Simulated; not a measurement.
# Cl7InI3, PBE: a self-consistent calculation at fixed positions

Program: an electronic-structure code (development build), plane waves with its own PAW datasets. The cell is a crystal's, with a point defect. It was generated, and needn't be a real material.

## Input

Lengths are in Å, energies in eV and positions fractional. Keys for the starting density, mixing and convergence are left out.

```yaml
crystal:
  lattice:
    - [7.001851, 0.019439, 0.018295]
    - [1.047918, 6.886042, -0.010602]
    - [0.980526, 0.066414, 7.603195]
  atoms:
    - { symbol: Cl, position: [0.485142, 0.250417, 0.926049] }
    - { symbol: Cl, position: [0.825429, 0.237411, 0.498081] }
    - { symbol: Cl, position: [0.156884, 0.78917, 0.507883] }
    - { symbol: Cl, position: [0.731793, 0.731775, 0.438909] }
    - { symbol: Cl, position: [0.287951, 0.297477, 0.566877] }
    - { symbol: In, position: [0.992846, 0.493255, 0.513248] }
    - { symbol: I, position: [0.012841, 0.009038, 0.005288] }
    - { symbol: I, position: [0.665672, 0.234037, 0.148784] }
    - { symbol: I, position: [0.348361, 0.793017, 0.836832] }
    - { symbol: Cl, position: [0.129067, 0.459246, 0.213107] }
    - { symbol: Cl, position: [0.876682, 0.547843, 0.810406] }
kpoints:
  mp_grid: { grid: [3, 3, 3], shift: [0.0, 0.5, 0.5] }
magnetization:
  spin_polarized: false
scf:
  occupations: { method: gaussian, width: 0.1494 }
  lower_state_search: "off"
hamiltonian:
  pseudopotentials: { kind: paw }
  xc: pbe
basis:
  ecutwfc: 420
```

## Result

- Free energy: -35694.6195 eV per cell, -3244.9654 eV per atom (its zero depends on the PAW datasets)
- Energy extrapolated to zero smearing: -35694.5328 eV per cell
- Valence electrons: 113
- k-points at the start of the run: 14
- Spin: not polarised

Electrons near each atom are the smooth valence density's integral over a sphere (radii in Å: Cl 1.28, In 1.40, I 1.40). The spheres may overlap, only waves up to 11 Å⁻¹ are summed, and the values aren't ionic charges.

| Atom | Electrons |
|---|---|
| Cl 1 | 6.21 |
| Cl 2 | 6.24 |
| Cl 3 | 6.06 |
| Cl 4 | 6.15 |
| Cl 5 | 6.17 |
| In 6 | 11.84 |
| I 7 | 14.97 |
| I 8 | 15.03 |
| I 9 | 14.87 |
| Cl 10 | 6.17 |
| Cl 11 | 6.21 |

Long-wave Fourier components of the smooth valence density, as its integral over the cell times exp(-iG·r), in electrons:

| h k l | d, Å | Re | Im |
|---|---|---|---|
| 0 0 1 | 7.601 | 5.85 | 4.24 |
| 0 1 0 | 6.883 | -3.29 | -7.56 |
| 1 0 0 | 6.862 | 16.8 | -0.22 |
| 1 0 1 | 5.453 | 5.24 | -4.43 |
| 1 1 0 | 5.274 | 13.1 | 1.78 |
| 0 1 1 | 5.118 | 4.98 | -5.53 |
| 0 1 -1 | 5.086 | 42.4 | -6.84 |
| 1 0 -1 | 4.797 | -26.4 | 2.52 |
| 1 1 1 | 4.560 | 45.0 | -0.94 |
| 1 -1 0 | 4.529 | -22.7 | -7.18 |
| 1 1 -1 | 4.138 | 12.8 | 3.97 |
| 1 -1 1 | 4.036 | 8.78 | -6.99 |
| 0 0 2 | 3.800 | 22.3 | 1.11 |
| 1 -1 -1 | 3.760 | 3.81 | -3.27 |

This state isn't known to be the ground state.
